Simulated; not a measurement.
# Fe4C4O12, PBE +U: a self-consistent calculation at fixed positions

Program: an electronic-structure code (development build), plane waves with its own PAW datasets. The cell matches entry 9014761 of the Crystallography Open Database, at 1.038 times its volume per atom.

## Input

Lengths are in Å, energies in eV and positions fractional. Keys for the starting density, mixing and convergence are left out.

```yaml
crystal:
  lattice:
    - [2.32245336, 1.34086619, 4.81266815]
    - [-2.32245336, 1.34086619, 4.81266815]
    - [0.0, -5.36348502, 9.6253363]
  atoms:
    - { symbol: Fe, position: [0.0, 0.0, 0.0], spin: 4.0 }
    - { symbol: Fe, position: [0.0, 0.0, 0.5], spin: 4.0 }
    - { symbol: Fe, position: [0.5, 0.5, 0.25], spin: -4.0 }
    - { symbol: Fe, position: [0.5, 0.5, 0.75], spin: -4.0 }
    - { symbol: C, position: [0.25, 0.25, 0.125] }
    - { symbol: C, position: [0.25, 0.25, 0.625] }
    - { symbol: C, position: [0.75, 0.75, 0.375] }
    - { symbol: C, position: [0.75, 0.75, 0.875] }
    - { symbol: O, position: [0.5279, 0.9721, 0.125] }
    - { symbol: O, position: [0.5279, 0.9721, 0.625] }
    - { symbol: O, position: [0.25, 0.5279, 0.48605] }
    - { symbol: O, position: [0.25, 0.5279, 0.98605] }
    - { symbol: O, position: [0.9721, 0.25, 0.26395] }
    - { symbol: O, position: [0.9721, 0.25, 0.76395] }
    - { symbol: O, position: [0.4721, 0.0279, 0.375] }
    - { symbol: O, position: [0.4721, 0.0279, 0.875] }
    - { symbol: O, position: [0.75, 0.4721, 0.01395] }
    - { symbol: O, position: [0.75, 0.4721, 0.51395] }
    - { symbol: O, position: [0.0279, 0.75, 0.23605] }
    - { symbol: O, position: [0.0279, 0.75, 0.73605] }
kpoints:
  mp_grid: { grid: [5, 5, 3], shift: [0.0, 0.0, 0.5] }
magnetization:
  spin_polarized: true
scf:
  occupations: { method: fermi_dirac }
hamiltonian:
  pseudopotentials: { kind: paw }
  xc: pbe
  hubbard:
    projectors: all-electron-ortho-atomic
    sites: [{ species: Fe, l: d, u_eff: 6.6 }]
basis:
  ecutwfc: 420
```

## Result

- Free energy: -25723.7145 eV per cell, -1286.1857 eV per atom (its zero depends on the PAW datasets)
- Energy extrapolated to zero smearing: -25723.7145 eV per cell
- Valence electrons: 152
- k-points at the start of the run: 38
- Spin: collinear
- Total spin moment of the cell: about 0.0 μB

Electrons near each atom are the smooth valence density's integral over a sphere (radii in Å: Fe 1.40, C 1.06, O 0.95). The spheres may overlap, only waves up to 11 Å⁻¹ are summed, and the values aren't ionic charges. The spin moments are the program's own, from other spheres that don't overlap.

| Atom | Electrons | Spin moment, μB |
|---|---|---|
| Fe 1 | 15.55 | 3.45 |
| Fe 2 | 15.55 | 3.45 |
| Fe 3 | 15.55 | -3.45 |
| Fe 4 | 15.55 | -3.45 |
| C 5 | 5.91 | 0.00 |
| C 6 | 5.91 | 0.00 |
| C 7 | 5.91 | 0.00 |
| C 8 | 5.91 | 0.00 |
| O 9 | 6.02 | 0.00 |
| O 10 | 6.02 | 0.00 |
| O 11 | 6.02 | 0.00 |
| O 12 | 6.02 | 0.00 |
| O 13 | 6.02 | 0.00 |
| O 14 | 6.02 | 0.00 |
| O 15 | 6.02 | 0.00 |
| O 16 | 6.02 | 0.00 |
| O 17 | 6.02 | 0.00 |
| O 18 | 6.02 | 0.00 |
| O 19 | 6.02 | 0.00 |
| O 20 | 6.02 | 0.00 |

Long-wave Fourier components of the smooth valence density, as its integral over the cell times exp(-iG·r), in electrons:

| h k l | d, Å | Re | Im |
|---|---|---|---|
| 0 1 2 | 3.514 | 26.8 | 0.00 |
| 1 0 2 | 3.514 | 26.8 | 0.00 |
| 1 1 0 | 3.514 | 26.7 | 0.00 |
| 1 1 4 | 2.687 | 60.5 | 0.00 |
| 1 2 2 | 2.687 | 60.1 | 0.00 |
| 2 1 2 | 2.687 | 60.1 | 0.00 |
| 2 2 4 | 2.406 | -11.7 | 0.00 |
| 1 2 4 | 2.346 | 0.29 | 0.00 |
| 2 1 4 | 2.346 | -0.29 | 0.00 |
| 0 1 -2 | 2.322 | 25.1 | 0.00 |
| 1 0 -2 | 2.322 | 25.1 | 0.00 |
| 1 -1 0 | 2.322 | 25.1 | 0.00 |
| 0 1 4 | 2.092 | -29.7 | 0.00 |
| 1 0 4 | 2.092 | 29.7 | 0.00 |

This state isn't known to be the ground state.
